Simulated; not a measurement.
# CdCl2, r2SCAN: a self-consistent calculation at fixed positions

Program: an electronic-structure code (development build), plane waves with its own PAW datasets. The cell matches entry 1011332 of the Crystallography Open Database, at 1.030 times its volume per atom.

## Input

Lengths are in Å, energies in eV and positions fractional. Keys for the starting density, mixing and convergence are left out.

```yaml
crystal:
  lattice:
    - [6.29086804, 0.0, 0.0]
    - [5.08748456, 3.70034311, 0.0]
    - [5.08748456, 1.6544983, 3.30986499]
  atoms:
    - { symbol: Cd, position: [0.0, 0.0, 0.0] }
    - { symbol: Cl, position: [0.25, 0.25, 0.25] }
    - { symbol: Cl, position: [0.75, 0.75, 0.75] }
kpoints:
  mp_grid: { grid: [5, 5, 5], shift: [0.5, 0.5, 0.5] }
magnetization:
  spin_polarized: false
scf:
  occupations: { method: fermi_dirac }
hamiltonian:
  pseudopotentials: { kind: paw }
  xc: r2scan
basis:
  ecutwfc: 500
```

## Result

- Free energy: -10439.3218 eV per cell, -3479.7739 eV per atom (its zero depends on the PAW datasets)
- Energy extrapolated to zero smearing: -10439.3218 eV per cell
- Valence electrons: 34
- k-points at the start of the run: 19
- Spin: not polarised

Electrons near each atom are the smooth valence density's integral over a sphere (radii in Å: Cd 1.40, Cl 1.28). The spheres may overlap, only waves up to 11 Å⁻¹ are summed, and the values aren't ionic charges.

| Atom | Electrons |
|---|---|
| Cd 1 | 18.51 |
| Cl 2 | 6.21 |
| Cl 3 | 6.21 |

Long-wave Fourier components of the smooth valence density, as its integral over the cell times exp(-iG·r), in electrons:

| h k l | d, Å | Re | Im |
|---|---|---|---|
| 1 1 1 | 5.876 | 17.6 | 0.00 |
| 1 0 0 | 3.310 | 14.2 | 0.00 |
| 0 0 1 | 3.310 | 14.2 | 0.00 |
| 0 1 0 | 3.310 | 14.2 | 0.00 |
| 1 0 1 | 3.148 | 6.33 | 0.00 |
| 1 1 0 | 3.148 | 6.33 | 0.00 |
| 0 1 1 | 3.148 | 6.33 | 0.00 |
| 2 2 2 | 2.938 | 6.51 | 0.00 |
| 2 1 1 | 2.677 | 18.3 | 0.00 |
| 1 1 2 | 2.677 | 18.3 | 0.00 |
| 1 2 1 | 2.677 | 18.3 | 0.00 |
| 2 1 2 | 2.436 | 11.4 | 0.00 |
| 2 2 1 | 2.436 | 11.4 | 0.00 |
| 1 2 2 | 2.436 | 11.4 | 0.00 |

This state isn't known to be the ground state.
